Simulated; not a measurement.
# Li6Sm2Pb4, r2SCAN: a self-consistent calculation at fixed positions

Program: an electronic-structure code (development build), plane waves with its own PAW datasets. The cell is a slab in vacuum. It was generated, and needn't be a real material.

## Input

Lengths are in Å, energies in eV and positions fractional. Keys for the starting density, mixing and convergence are left out.

```yaml
crystal:
  lattice:
    - [7.141916, 0.0, 0.0]
    - [-0.034682, 4.762108, 0.0]
    - [0.0, 0.0, 23.78314716]
  atoms:
    - { symbol: Li, position: [0.640136, 0.735148, 0.46922623] }
    - { symbol: Li, position: [0.638327, 0.253378, 0.63801368] }
    - { symbol: Li, position: [0.345598, 0.749768, 0.36078075] }
    - { symbol: Li, position: [0.360398, 0.239523, 0.52750458] }
    - { symbol: Li, position: [0.503798, 0.256453, 0.41346942] }
    - { symbol: Li, position: [0.501856, 0.721268, 0.58333958] }
    - { symbol: Sm, position: [0.99971, 0.255208, 0.41102673] }
    - { symbol: Sm, position: [0.977603, 0.740232, 0.58331067] }
    - { symbol: Pb, position: [0.242659, 0.764085, 0.47186668] }
    - { symbol: Pb, position: [0.245788, 0.230698, 0.64260407] }
    - { symbol: Pb, position: [0.748183, 0.743761, 0.35739593] }
    - { symbol: Pb, position: [0.739443, 0.239949, 0.52652172] }
kpoints:
  mp_grid: { grid: [3, 4, 1], shift: [0.0, 0.0, 0.0] }
magnetization:
  spin_polarized: false
scf:
  occupations: { method: fermi_dirac }
hamiltonian:
  pseudopotentials: { kind: paw }
  xc: r2scan
efield:
  axis: 3
  dipole_correction: true
basis:
  ecutwfc: 500
```

## Result

- Free energy: -65422.0389 eV per cell, -5451.8366 eV per atom (its zero depends on the PAW datasets)
- Energy extrapolated to zero smearing: -65421.7883 eV per cell
- Valence electrons: 106
- k-points at the start of the run: 7
- Spin: not polarised

Electrons near each atom are the smooth valence density's integral over a sphere (radii in Å: Li 1.40, Sm 1.40, Pb 1.40). The spheres may overlap, only waves up to 11 Å⁻¹ are summed, and the values aren't ionic charges.

| Atom | Electrons |
|---|---|
| Li 1 | 2.74 |
| Li 2 | 2.53 |
| Li 3 | 2.51 |
| Li 4 | 2.74 |
| Li 5 | 2.53 |
| Li 6 | 2.53 |
| Sm 7 | 13.65 |
| Sm 8 | 13.64 |
| Pb 9 | 12.18 |
| Pb 10 | 12.03 |
| Pb 11 | 12.06 |
| Pb 12 | 12.21 |

Long-wave Fourier components of the smooth valence density, as its integral over the cell times exp(-iG·r), in electrons:

| h k l | d, Å | Re | Im |
|---|---|---|---|
| 0 0 1 | 23.783 | -86.4 | -0.74 |
| 0 0 2 | 11.892 | 40.8 | 0.92 |
| 0 0 3 | 7.928 | 2.15 | -0.35 |
| 1 0 0 | 7.142 | 15.8 | 1.94 |
| 1 0 1 | 6.840 | -1.62 | -2.15 |
| 1 0 -1 | 6.840 | -25.5 | -1.27 |
| 1 0 2 | 6.122 | -4.10 | 1.75 |
| 1 0 -2 | 6.122 | 18.5 | 0.41 |
| 0 0 4 | 5.946 | -21.2 | -0.69 |
| 1 0 3 | 5.306 | -1.41 | -0.78 |
| 1 0 -3 | 5.306 | 4.68 | 0.31 |
| 0 1 0 | 4.762 | 0.76 | 0.00 |
| 0 0 5 | 4.757 | 15.7 | 1.68 |
| 0 1 1 | 4.669 | 9.23 | 0.82 |

This state isn't known to be the ground state.
